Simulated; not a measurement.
# As4In4Sr2, PBE: a self-consistent calculation at fixed positions

Program: an electronic-structure code (development build), plane waves with its own PAW datasets. The cell is a crystal's, with a point defect. It was generated, and needn't be a real material.

## Input

Lengths are in Å, energies in eV and positions fractional. Keys for the starting density, mixing and convergence are left out.

```yaml
crystal:
  lattice:
    - [2.105195, 3.648231, -0.023891]
    - [-2.116216, 3.654594, -0.006035]
    - [-0.076589, -0.074107, 17.884096]
  atoms:
    - { symbol: As, position: [0.328803, 0.355942, 0.176578] }
    - { symbol: In, position: [0.658384, 0.667829, 0.673936] }
    - { symbol: In, position: [0.334249, 0.338508, 0.325984] }
    - { symbol: In, position: [0.681991, 0.654158, 0.829166] }
    - { symbol: Sr, position: [0.001701, 0.988353, 0.001894] }
    - { symbol: Sr, position: [0.001569, 0.013099, 0.501795] }
    - { symbol: As, position: [0.338097, 0.327771, 0.607331] }
    - { symbol: As, position: [0.661035, 0.672164, 0.110071] }
    - { symbol: In, position: [0.34295, 0.32032, 0.894201] }
    - { symbol: As, position: [0.684289, 0.656297, 0.388206] }
kpoints:
  mp_grid: { grid: [5, 5, 1], shift: [0.5, 0.5, 0.0] }
magnetization:
  spin_polarized: false
scf:
  occupations: { method: gaussian, width: 0.1177 }
  lower_state_search: "off"
hamiltonian:
  pseudopotentials: { kind: paw }
  xc: pbe
basis:
  ecutwfc: 420
```

## Result

- Free energy: -48906.6641 eV per cell, -4890.6664 eV per atom (its zero depends on the PAW datasets)
- Energy extrapolated to zero smearing: -48906.6407 eV per cell
- Valence electrons: 132
- k-points at the start of the run: 13
- Spin: not polarised

Electrons near each atom are the smooth valence density's integral over a sphere (radii in Å: As 1.40, In 1.40, Sr 1.40). The spheres may overlap, only waves up to 11 Å⁻¹ are summed, and the values aren't ionic charges.

| Atom | Electrons |
|---|---|
| As 1 | 13.84 |
| In 2 | 11.48 |
| In 3 | 11.51 |
| In 4 | 11.60 |
| Sr 5 | 8.13 |
| Sr 6 | 8.08 |
| As 7 | 14.17 |
| As 8 | 13.96 |
| In 9 | 11.72 |
| As 10 | 14.15 |

Long-wave Fourier components of the smooth valence density, as the integral over the cell of the density times exp(-iG·r), in electrons:

| h k l | d, Å | Re | Im |
|---|---|---|---|
| 0 0 1 | 17.883 | -0.46 | -3.90 |
| 0 0 2 | 8.942 | -0.21 | -3.70 |
| 0 0 3 | 5.961 | -0.53 | 0.58 |
| 0 0 4 | 4.471 | -43.5 | 0.95 |
| 0 1 0 | 3.659 | -30.4 | -0.09 |
| 1 1 0 | 3.651 | -28.0 | 0.59 |
| 1 0 0 | 3.650 | -28.3 | 0.74 |
| 0 1 1 | 3.587 | -3.32 | 6.18 |
| 1 0 -1 | 3.584 | 5.46 | -0.64 |
| 1 1 -1 | 3.583 | -5.54 | -1.30 |
| 0 1 -1 | 3.583 | 4.54 | -1.55 |
| 0 0 5 | 3.577 | 3.89 | 4.06 |
| 1 1 1 | 3.572 | 7.14 | 1.15 |
| 1 0 1 | 3.568 | -5.79 | 1.99 |

This state isn't known to be the ground state.
